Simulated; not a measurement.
# Au9Ca3, BLYP: a self-consistent calculation at fixed positions

Program: an electronic-structure code (development build), plane waves with its own PAW datasets. The system is an isolated atom, molecule or cluster in a periodic box.

## Input

Lengths are in Å, energies in eV and positions fractional. Keys for the starting density, mixing and convergence are left out.

```yaml
crystal:
  lattice:
    - [13.097784, 0.0, 0.0]
    - [0.0, 13.855712, 0.0]
    - [0.0, 0.0, 14.672493]
  atoms:
    - { symbol: Au, position: [0.454615068, 0.561686615, 0.534009516] }
    - { symbol: Au, position: [0.510808419, 0.574974368, 0.649270269] }
    - { symbol: Au, position: [0.515788013, 0.682948629, 0.726088613] }
    - { symbol: Au, position: [0.574336406, 0.464530613, 0.696392162] }
    - { symbol: Ca, position: [0.620063614, 0.608179627, 0.445598758] }
    - { symbol: Ca, position: [0.525026171, 0.361337181, 0.556075952] }
    - { symbol: Au, position: [0.579106852, 0.511164517, 0.303062451] }
    - { symbol: Au, position: [0.63539991, 0.397210505, 0.352630832] }
    - { symbol: Au, position: [0.693157039, 0.410153499, 0.463649185] }
    - { symbol: Au, position: [0.627411349, 0.290058199, 0.273911387] }
    - { symbol: Ca, position: [0.365069421, 0.709941801, 0.457953431] }
    - { symbol: Au, position: [0.306842961, 0.623904988, 0.30920322] }
kpoints:
  mp_grid: { grid: [1, 1, 1], shift: [0.0, 0.0, 0.0] }
magnetization:
  spin_polarized: false
scf:
  occupations: { method: cold, width: 0.0656 }
  lower_state_search: "off"
hamiltonian:
  pseudopotentials: { kind: paw }
  xc: blyp
total_charge: -1
basis:
  ecutwfc: 420
```

## Result

- Free energy: -123993.2784 eV per cell, -10332.7732 eV per atom (its zero depends on the PAW datasets)
- Energy extrapolated to zero smearing: -123993.2648 eV per cell
- Valence electrons: 202
- k-points at the start of the run: 1
- Spin: not polarised

Electrons near each atom are the smooth valence density's integral over a sphere (radii in Å: Au 1.40, Ca 1.40). The spheres may overlap, only waves up to 11 Å⁻¹ are summed, and the values aren't ionic charges.

| Atom | Electrons |
|---|---|
| Au 1 | 19.58 |
| Au 2 | 22.42 |
| Au 3 | 19.19 |
| Au 4 | 19.30 |
| Ca 5 | 8.67 |
| Ca 6 | 8.60 |
| Au 7 | 19.23 |
| Au 8 | 22.63 |
| Au 9 | 19.78 |
| Au 10 | 19.14 |
| Ca 11 | 8.57 |
| Au 12 | 17.75 |

Long-wave Fourier components of the smooth valence density, as its integral over the cell times exp(-iG·r), in electrons:

| h k l | d, Å | Re | Im |
|---|---|---|---|
| 0 0 1 | 14.672 | -110 | -20.1 |
| 0 1 0 | 13.856 | -143 | 11.5 |
| 1 0 0 | 13.098 | -148 | 43.2 |
| 0 1 1 | 10.074 | 53.3 | 2.49 |
| 0 1 -1 | 10.074 | 112 | -15.6 |
| 1 0 1 | 9.771 | 89.0 | -28.9 |
| 1 0 -1 | 9.771 | 68.9 | -16.5 |
| 1 1 0 | 9.518 | 153 | -47.6 |
| 1 -1 0 | 9.518 | 59.4 | -20.2 |
| 1 1 1 | 7.985 | -60.8 | 5.54 |
| 1 1 -1 | 7.985 | -109 | 53.3 |
| 1 -1 1 | 7.985 | -67.9 | 51.2 |
| 1 -1 -1 | 7.985 | -2.31 | -24.9 |
| 0 0 2 | 7.336 | -31.6 | 16.6 |

This state isn't known to be the ground state.
